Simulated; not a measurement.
# MnRh2Sn, r2SCAN: a self-consistent calculation at fixed positions

Program: an electronic-structure code (development build), plane waves with its own PAW datasets. The cell is strained, with displaced atoms. It was generated, and needn't be a real material.

## Input

Lengths are in Å, energies in eV and positions fractional. Keys for the starting density, mixing and convergence are left out.

```yaml
crystal:
  lattice:
    - [-0.030807, 3.02254, 3.117532]
    - [3.025402, -0.075277, 3.162002]
    - [2.968312, 3.00992, -0.018186]
  atoms:
    - { symbol: Mn, position: [0.004284, 0.987182, 0.966834] }
    - { symbol: Rh, position: [0.189491, 0.323102, 0.193885] }
    - { symbol: Rh, position: [0.815246, 0.70068, 0.691249] }
    - { symbol: Sn, position: [0.485416, 0.467319, 0.56124] }
kpoints:
  mp_grid: { grid: [5, 5, 5], shift: [0.0, 0.0, 0.5] }
magnetization:
  spin_polarized: false
scf:
  occupations: { method: fermi_dirac }
  lower_state_search: "off"
hamiltonian:
  pseudopotentials: { kind: paw }
  xc: r2scan
basis:
  ecutwfc: 500
```

## Result

- Free energy: -22770.7866 eV per cell, -5692.6967 eV per atom (its zero depends on the PAW datasets)
- Energy extrapolated to zero smearing: -22770.6556 eV per cell
- Valence electrons: 63
- k-points at the start of the run: 63
- Spin: not polarised

Electrons near each atom are the smooth valence density's integral over a sphere (radii in Å: Mn 1.40, Rh 1.40, Sn 1.40). The spheres may overlap, only waves up to 11 Å⁻¹ are summed, and the values aren't ionic charges.

| Atom | Electrons |
|---|---|
| Mn 1 | 14.68 |
| Rh 2 | 16.76 |
| Rh 3 | 16.66 |
| Sn 4 | 12.93 |

Long-wave Fourier components of the smooth valence density, as the integral over the cell of the density times exp(-iG·r), in electrons:

| h k l | d, Å | Re | Im |
|---|---|---|---|
| 0 1 0 | 3.614 | -6.96 | -0.30 |
| 1 0 0 | 3.546 | 11.6 | -1.30 |
| 0 0 1 | 3.523 | 2.40 | 5.77 |
| 1 1 1 | 3.496 | 1.74 | 3.74 |
| 1 1 0 | 3.148 | -3.43 | 5.11 |
| 1 0 1 | 3.052 | -0.71 | -7.39 |
| 0 1 1 | 3.011 | -1.05 | -4.16 |
| 0 1 -1 | 2.214 | 26.1 | -3.82 |
| 1 2 1 | 2.185 | 27.3 | 6.18 |
| 1 -1 0 | 2.175 | 24.5 | -0.88 |
| 2 1 1 | 2.170 | 27.0 | 5.42 |
| 1 0 -1 | 2.167 | 25.8 | -4.33 |
| 1 1 2 | 2.113 | 23.7 | 9.61 |
| 1 2 0 | 1.905 | 7.16 | -2.14 |

This state isn't known to be the ground state. Spin polarisation was switched off, and a magnetic state may lie much lower.
